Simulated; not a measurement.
# NAs, a composed functional: a self-consistent calculation at fixed positions

Program: an electronic-structure code (development build), plane waves with its own PAW datasets. The cell is a known structure type with other elements put in, then strained and with its atoms displaced. It was generated, and needn't be a real material.

## Input

Lengths are in Å, energies in eV and positions fractional. Keys for the starting density, mixing and convergence are left out.

```yaml
crystal:
  lattice:
    - [0.000379, 2.374414, 2.375049]
    - [2.373972, 0.000557, 2.37487]
    - [2.373552, 2.373816, 0.000977]
  atoms:
    - { symbol: "N", position: [0.528294, 0.493462, 0.505263] }
    - { symbol: As, position: [0.976386, 0.016288, 0.982699] }
kpoints:
  mp_grid: { grid: [7, 7, 7], shift: [0.0, 0.0, 0.0] }
magnetization:
  spin_polarized: false
scf:
  occupations: { method: fermi_dirac }
  lower_state_search: "off"
hamiltonian:
  pseudopotentials: { kind: paw }
  xc: { exchange: { rpw86: 0.49, slater: 0.51 }, correlation: lda }
basis:
  ecutwfc: 420
```

## Result

- Free energy: -5230.2703 eV per cell, -2615.1351 eV per atom (its zero depends on the PAW datasets)
- Energy extrapolated to zero smearing: -5230.2686 eV per cell
- Valence electrons: 20
- k-points at the start of the run: 172
- Spin: not polarised

Electrons near each atom are the smooth valence density's integral over a sphere (radii in Å: N 1.02, As 1.40). The spheres may overlap, only waves up to 11 Å⁻¹ are summed, and the values aren't ionic charges.

| Atom | Electrons |
|---|---|
| N 1 | 4.63 |
| As 2 | 13.74 |

Long-wave Fourier components of the smooth valence density, as its integral over the cell times exp(-iG·r), in electrons:

| h k l | d, Å | Re | Im |
|---|---|---|---|
| 1 1 1 | 2.742 | 6.17 | 1.95 |
| 1 0 0 | 2.741 | 6.18 | 1.91 |
| 0 1 0 | 2.741 | 6.18 | -1.08 |
| 0 0 1 | 2.740 | 6.18 | 1.11 |
| 1 1 0 | 2.374 | 11.0 | 0.01 |
| 1 0 1 | 2.374 | 10.7 | 1.53 |
| 0 1 1 | 2.374 | 11.1 | 0.07 |
| 2 1 1 | 1.679 | 6.94 | 1.29 |
| 1 2 1 | 1.679 | 7.27 | 0.13 |
| 1 -1 0 | 1.679 | 7.07 | 1.16 |
| 1 1 2 | 1.678 | 7.06 | 1.26 |
| 1 0 -1 | 1.678 | 7.27 | 0.03 |
| 0 1 -1 | 1.678 | 7.16 | -1.13 |
| 2 2 1 | 1.432 | 3.90 | 1.21 |

This state isn't known to be the ground state.
